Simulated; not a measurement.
# Rb2F6Sn, PBE: a self-consistent calculation at fixed positions

Program: an electronic-structure code (development build), plane waves with its own PAW datasets. The cell is a known structure type with other elements put in, then strained and with its atoms displaced. It was generated, and needn't be a real material.

## Input

Lengths are in Å, energies in eV and positions fractional. Keys for the starting density, mixing and convergence are left out.

```yaml
crystal:
  lattice:
    - [5.782879, -0.235181, -0.104088]
    - [-3.095112, 5.301198, 0.018034]
    - [-0.085667, -0.032321, 4.871035]
  atoms:
    - { symbol: Rb, position: [0.289121, 0.660169, 0.715239] }
    - { symbol: Rb, position: [0.659568, 0.306096, 0.276002] }
    - { symbol: F, position: [0.102459, 0.838258, 0.185874] }
    - { symbol: F, position: [0.107907, 0.268867, 0.248909] }
    - { symbol: F, position: [0.70072, 0.87099, 0.214151] }
    - { symbol: F, position: [0.817877, 0.131375, 0.740044] }
    - { symbol: F, position: [0.320951, 0.119287, 0.784599] }
    - { symbol: F, position: [0.82631, 0.677043, 0.78598] }
    - { symbol: Sn, position: [0.022843, 0.996632, 0.961547] }
kpoints:
  mp_grid: { grid: [4, 4, 4], shift: [0.0, 0.5, 0.5] }
magnetization:
  spin_polarized: false
scf:
  occupations: { method: fermi_dirac, width: 0.0526 }
  lower_state_search: "off"
hamiltonian:
  pseudopotentials: { kind: paw }
  xc: pbe
basis:
  ecutwfc: 420
```

## Result

- Free energy: -17413.0067 eV per cell, -1934.7785 eV per atom (its zero depends on the PAW datasets)
- Energy extrapolated to zero smearing: -17413.0067 eV per cell
- Valence electrons: 74
- k-points at the start of the run: 32
- Spin: not polarised

Electrons near each atom are the smooth valence density's integral over a sphere (radii in Å: Rb 1.40, F 0.96, Sn 1.40). The spheres may overlap, only waves up to 11 Å⁻¹ are summed, and the values aren't ionic charges.

| Atom | Electrons |
|---|---|
| Rb 1 | 7.47 |
| Rb 2 | 7.48 |
| F 3 | 6.96 |
| F 4 | 6.73 |
| F 5 | 6.73 |
| F 6 | 6.71 |
| F 7 | 6.88 |
| F 8 | 6.81 |
| Sn 9 | 14.41 |

Long-wave Fourier components of the smooth valence density, as its integral over the cell times exp(-iG·r), in electrons:

| h k l | d, Å | Re | Im |
|---|---|---|---|
| 1 -1 0 | 5.217 | 11.6 | -2.83 |
| 0 1 0 | 5.171 | 18.7 | 0.05 |
| 1 0 0 | 4.873 | 16.7 | 1.85 |
| 0 0 1 | 4.868 | 14.4 | 2.71 |
| 1 -1 -1 | 3.605 | 9.50 | -4.45 |
| 0 1 -1 | 3.572 | 14.8 | 2.80 |
| 0 1 1 | 3.518 | 9.06 | 4.30 |
| 1 -1 1 | 3.516 | 13.9 | -6.23 |
| 1 0 -1 | 3.511 | 8.32 | -0.40 |
| 1 0 1 | 3.380 | 12.6 | -2.31 |
| 1 -2 0 | 3.069 | 5.81 | -2.46 |
| 2 -1 0 | 2.883 | 5.58 | -0.22 |
| 1 1 0 | 2.859 | 6.29 | 1.48 |
| 2 -2 0 | 2.609 | -13.5 | -4.09 |

This state isn't known to be the ground state.
